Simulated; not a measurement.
# YbMn2Sb2, PBE: a self-consistent calculation at fixed positions

Program: an electronic-structure code (development build), plane waves with its own PAW datasets. The cell is strained, with displaced atoms. It was generated, and needn't be a real material.

## Input

Lengths are in Å, energies in eV and positions fractional. Keys for the starting density, mixing and convergence are left out.

```yaml
crystal:
  lattice:
    - [4.471373, -0.001464, 0.048033]
    - [-2.236954, 3.974086, 0.016569]
    - [0.079018, 0.077095, 7.323381]
  atoms:
    - { symbol: Yb, position: [0.007491, 0.998322, 0.00418] }
    - { symbol: Mn, position: [0.332656, 0.652026, 0.617413] }
    - { symbol: Mn, position: [0.662846, 0.340418, 0.377274] }
    - { symbol: Sb, position: [0.330718, 0.661667, 0.266694] }
    - { symbol: Sb, position: [0.658739, 0.335747, 0.740054] }
kpoints:
  mp_grid: { grid: [5, 5, 3], shift: [0.5, 0.5, 0.0] }
magnetization:
  spin_polarized: false
scf:
  occupations: { method: fermi_dirac }
  lower_state_search: "off"
hamiltonian:
  pseudopotentials: { kind: paw }
  xc: pbe
basis:
  ecutwfc: 420
```

## Result

- Free energy: -34560.2773 eV per cell, -6912.0555 eV per atom (its zero depends on the PAW datasets)
- Energy extrapolated to zero smearing: -34560.0577 eV per cell
- Valence electrons: 84
- k-points at the start of the run: 38
- Spin: not polarised

Electrons near each atom are the smooth valence density's integral over a sphere (radii in Å: Yb 1.40, Mn 1.40, Sb 1.40). The spheres may overlap, only waves up to 11 Å⁻¹ are summed, and the values aren't ionic charges.

| Atom | Electrons |
|---|---|
| Yb 1 | 21.94 |
| Mn 2 | 14.21 |
| Mn 3 | 14.20 |
| Sb 4 | 13.25 |
| Sb 5 | 13.21 |

Long-wave Fourier components of the smooth valence density, as its integral over the cell times exp(-iG·r), in electrons:

| h k l | d, Å | Re | Im |
|---|---|---|---|
| 0 0 1 | 7.321 | -0.57 | -0.88 |
| 0 1 0 | 3.973 | -5.83 | -0.21 |
| 1 -1 0 | 3.898 | -1.53 | -1.23 |
| 1 0 0 | 3.895 | -4.44 | -1.42 |
| 0 0 2 | 3.660 | -0.67 | -0.05 |
| 0 1 1 | 3.522 | 32.1 | -0.67 |
| 1 0 1 | 3.480 | 23.2 | -0.83 |
| 0 1 -1 | 3.462 | 23.6 | 0.33 |
| 1 -1 1 | 3.453 | 28.9 | -1.47 |
| 1 -1 -1 | 3.428 | 21.8 | -1.89 |
| 1 0 -1 | 3.398 | 30.1 | 0.60 |
| 0 1 2 | 2.720 | 36.9 | 0.03 |
| 1 0 2 | 2.707 | 8.69 | -2.46 |
| 1 -1 2 | 2.680 | 37.0 | -1.37 |

This state isn't known to be the ground state.
